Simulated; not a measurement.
# Na2Mn2Br6, r2SCAN: a self-consistent calculation at fixed positions

Program: an electronic-structure code (development build), plane waves with its own PAW datasets. The cell is a known structure type with other elements put in, at an estimated volume. It was generated, and needn't be a real material.

## Input

Lengths are in Å, energies in eV and positions fractional. Keys for the starting density, mixing and convergence are left out.

```yaml
crystal:
  lattice:
    - [6.750747, 0.0, 0.0]
    - [-3.375373, 5.846325, 0.0]
    - [-3.375373, 1.948775, 6.359488]
  atoms:
    - { symbol: Na, position: [0.1449, 0.8551, 0.4347] }
    - { symbol: Na, position: [0.8551, 0.1449, 0.5653] }
    - { symbol: Mn, position: [0.3407, 0.6593, 0.0221] }
    - { symbol: Mn, position: [0.6593, 0.3407, 0.9779] }
    - { symbol: Br, position: [0.449, 0.9328, 0.2331] }
    - { symbol: Br, position: [0.0672, 0.2831, 0.2331] }
    - { symbol: Br, position: [0.7169, 0.551, 0.2331] }
    - { symbol: Br, position: [0.551, 0.0672, 0.7669] }
    - { symbol: Br, position: [0.9328, 0.7169, 0.7669] }
    - { symbol: Br, position: [0.2831, 0.449, 0.7669] }
kpoints:
  mp_grid: { grid: [3, 3, 3], shift: [0.0, 0.0, 0.5] }
magnetization:
  spin_polarized: false
scf:
  occupations: { method: fermi_dirac, width: 0.1359 }
  lower_state_search: "off"
hamiltonian:
  pseudopotentials: { kind: paw }
  xc: r2scan
basis:
  ecutwfc: 500
```

## Result

- Free energy: -27549.8397 eV per cell, -2754.9840 eV per atom (its zero depends on the PAW datasets)
- Energy extrapolated to zero smearing: -27549.4975 eV per cell
- Valence electrons: 90
- k-points at the start of the run: 6
- Spin: not polarised

Electrons near each atom are the smooth valence density's integral over a sphere (radii in Å: Na 1.40, Mn 1.40, Br 1.40). The spheres may overlap, only waves up to 11 Å⁻¹ are summed, and the values aren't ionic charges.

| Atom | Electrons |
|---|---|
| Na 1 | 8.29 |
| Na 2 | 8.29 |
| Mn 3 | 14.10 |
| Mn 4 | 14.10 |
| Br 5 | 6.14 |
| Br 6 | 6.14 |
| Br 7 | 6.14 |
| Br 8 | 6.14 |
| Br 9 | 6.14 |
| Br 10 | 6.14 |

Long-wave Fourier components of the smooth valence density, as its integral over the cell times exp(-iG·r), in electrons:

| h k l | d, Å | Re | Im |
|---|---|---|---|
| 0 0 1 | 6.359 | 15.6 | 0.00 |
| 1 0 0 | 5.590 | -7.13 | 0.00 |
| 0 1 0 | 5.590 | -7.13 | 0.00 |
| 1 -1 -1 | 5.590 | -7.13 | 0.00 |
| 0 1 1 | 4.985 | -17.3 | 0.00 |
| 1 0 -1 | 4.985 | -17.3 | 0.00 |
| 1 -1 0 | 4.985 | -17.3 | 0.00 |
| 1 0 1 | 3.696 | -25.6 | 0.00 |
| 0 1 -1 | 3.696 | -25.6 | 0.00 |
| 1 -1 -2 | 3.696 | -25.6 | 0.00 |
| 2 -1 -1 | 3.375 | 25.9 | 0.00 |
| 1 1 0 | 3.375 | 25.9 | 0.00 |
| 1 -2 -1 | 3.375 | 25.9 | 0.00 |
| 1 0 -2 | 3.195 | -7.17 | 0.00 |

This state isn't known to be the ground state.
